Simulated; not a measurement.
# MgDy, PBE: a self-consistent calculation at fixed positions

Program: an electronic-structure code (development build), plane waves with its own PAW datasets. The cell is a known structure type with other elements put in, then strained and with its atoms displaced. It was generated, and needn't be a real material.

## Input

Lengths are in Å, energies in eV and positions fractional. Keys for the starting density, mixing and convergence are left out.

```yaml
crystal:
  lattice:
    - [3.357901, 0.055936, -0.062546]
    - [0.055936, 3.559889, 0.084949]
    - [-0.062546, 0.084949, 3.378097]
  atoms:
    - { symbol: Mg, position: [0.491888, 0.530031, 0.489883] }
    - { symbol: Dy, position: [0.016891, 0.020353, 0.021035] }
kpoints:
  mp_grid: { grid: [5, 5, 5], shift: [0.0, 0.0, 0.5] }
magnetization:
  spin_polarized: true
scf:
  occupations: { method: fermi_dirac }
hamiltonian:
  pseudopotentials: { kind: paw }
  xc: pbe
basis:
  ecutwfc: 420
```

## Result

- Free energy: -12528.4311 eV per cell, -6264.2155 eV per atom (its zero depends on the PAW datasets)
- Energy extrapolated to zero smearing: -12528.3506 eV per cell
- Valence electrons: 30
- k-points at the start of the run: 63
- Spin: collinear
- Total spin moment of the cell: about 5.0 μB

Electrons near each atom are the smooth valence density's integral over a sphere (radii in Å: Mg 1.40, Dy 1.40). The spheres may overlap, only waves up to 11 Å⁻¹ are summed, and the values aren't ionic charges. The spin moments are the program's own, from other spheres that don't overlap.

| Atom | Electrons | Spin moment, μB |
|---|---|---|
| Mg 1 | 9.31 | 0.01 |
| Dy 2 | 18.04 | 4.76 |

Long-wave Fourier components of the smooth valence density, as the integral over the cell of the density times exp(-iG·r), in electrons:

| h k l | d, Å | Re | Im |
|---|---|---|---|
| 0 1 0 | 3.555 | 6.38 | -0.35 |
| 0 0 1 | 3.373 | 5.98 | -2.28 |
| 1 0 0 | 3.355 | 5.99 | -1.82 |
| 0 1 1 | 2.510 | 16.9 | -3.60 |
| 1 1 0 | 2.482 | 16.9 | -3.38 |
| 1 0 -1 | 2.426 | 16.9 | 0.19 |
| 1 -1 0 | 2.400 | 16.6 | 1.74 |
| 0 1 -1 | 2.388 | 16.5 | -1.54 |
| 1 0 1 | 2.334 | 16.1 | -1.69 |
| 1 -1 -1 | 2.014 | 2.97 | 0.33 |
| 1 1 1 | 2.005 | 2.39 | -2.68 |
| 1 1 -1 | 1.993 | 2.98 | 0.26 |
| 1 -1 1 | 1.901 | 2.75 | -2.54 |
| 0 2 0 | 1.778 | 12.0 | -3.81 |

This state isn't known to be the ground state. An open f shell has many self-consistent states, and a run often ends in a higher one.
